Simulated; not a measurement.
# Si4Re4La2, r2SCAN: a self-consistent calculation at fixed positions

Program: an electronic-structure code (development build), plane waves with its own PAW datasets. The cell matches entry 1530561 of the Crystallography Open Database, at 0.962 times its volume per atom.

## Input

Lengths are in Å, energies in eV and positions fractional. Keys for the starting density, mixing and convergence are left out.

```yaml
crystal:
  lattice:
    - [-2.07608608, 2.03166199, 10.31132627]
    - [2.07608608, -2.03166199, 10.31132627]
    - [2.07608608, 2.03166199, -10.31132627]
  atoms:
    - { symbol: Si, position: [0.606, 0.356, 0.25] }
    - { symbol: Si, position: [0.394, 0.644, 0.75] }
    - { symbol: Re, position: [0.9629, 0.7129, 0.25] }
    - { symbol: Re, position: [0.0371, 0.2871, 0.75] }
    - { symbol: Re, position: [0.4619, 0.2119, 0.25] }
    - { symbol: Re, position: [0.5381, 0.7881, 0.75] }
    - { symbol: La, position: [0.165, 0.915, 0.25] }
    - { symbol: La, position: [0.835, 0.085, 0.75] }
    - { symbol: Si, position: [0.716, 0.466, 0.25] }
    - { symbol: Si, position: [0.284, 0.534, 0.75] }
kpoints:
  mp_grid: { grid: [5, 5, 6], shift: [0.5, 0.0, 0.5] }
magnetization:
  spin_polarized: false
scf:
  occupations: { method: fermi_dirac }
  lower_state_search: "off"
hamiltonian:
  pseudopotentials: { kind: paw }
  xc: r2scan
basis:
  ecutwfc: 500
```

## Result

- Free energy: -58614.1516 eV per cell, -5861.4152 eV per atom (its zero depends on the PAW datasets)
- Energy extrapolated to zero smearing: -58614.0935 eV per cell
- Valence electrons: 98
- k-points at the start of the run: 75
- Spin: not polarised

Electrons near each atom are the smooth valence density's integral over a sphere (radii in Å: Si 1.40, Re 1.40, La 1.40). The spheres may overlap, only waves up to 11 Å⁻¹ are summed, and the values aren't ionic charges.

| Atom | Electrons |
|---|---|
| Si 1 | 4.06 |
| Si 2 | 4.06 |
| Re 3 | 14.11 |
| Re 4 | 14.11 |
| Re 5 | 14.10 |
| Re 6 | 14.10 |
| La 7 | 8.32 |
| La 8 | 8.32 |
| Si 9 | 3.62 |
| Si 10 | 3.62 |

Long-wave Fourier components of the smooth valence density, as its integral over the cell times exp(-iG·r), in electrons:

| h k l | d, Å | Re | Im |
|---|---|---|---|
| 1 1 -1 | 10.311 | -36.1 | 0.00 |
| 2 2 -2 | 5.156 | 19.0 | 0.00 |
| 0 1 0 | 4.071 | 4.25 | 0.00 |
| 1 0 -1 | 4.071 | 4.25 | 0.00 |
| 0 1 -1 | 3.987 | -2.14 | 0.00 |
| 1 0 0 | 3.987 | 2.14 | 0.00 |
| 1 2 -1 | 3.554 | -0.23 | 0.00 |
| 2 1 -2 | 3.554 | -0.23 | 0.00 |
| 1 2 -2 | 3.498 | -6.58 | 0.00 |
| 2 1 -1 | 3.498 | 6.58 | 0.00 |
| 3 3 -3 | 3.437 | -12.7 | 0.00 |
| 3 2 -3 | 2.926 | -7.13 | 0.00 |
| 2 3 -2 | 2.926 | -7.13 | 0.00 |
| 2 3 -3 | 2.895 | -4.02 | 0.00 |

This state isn't known to be the ground state.
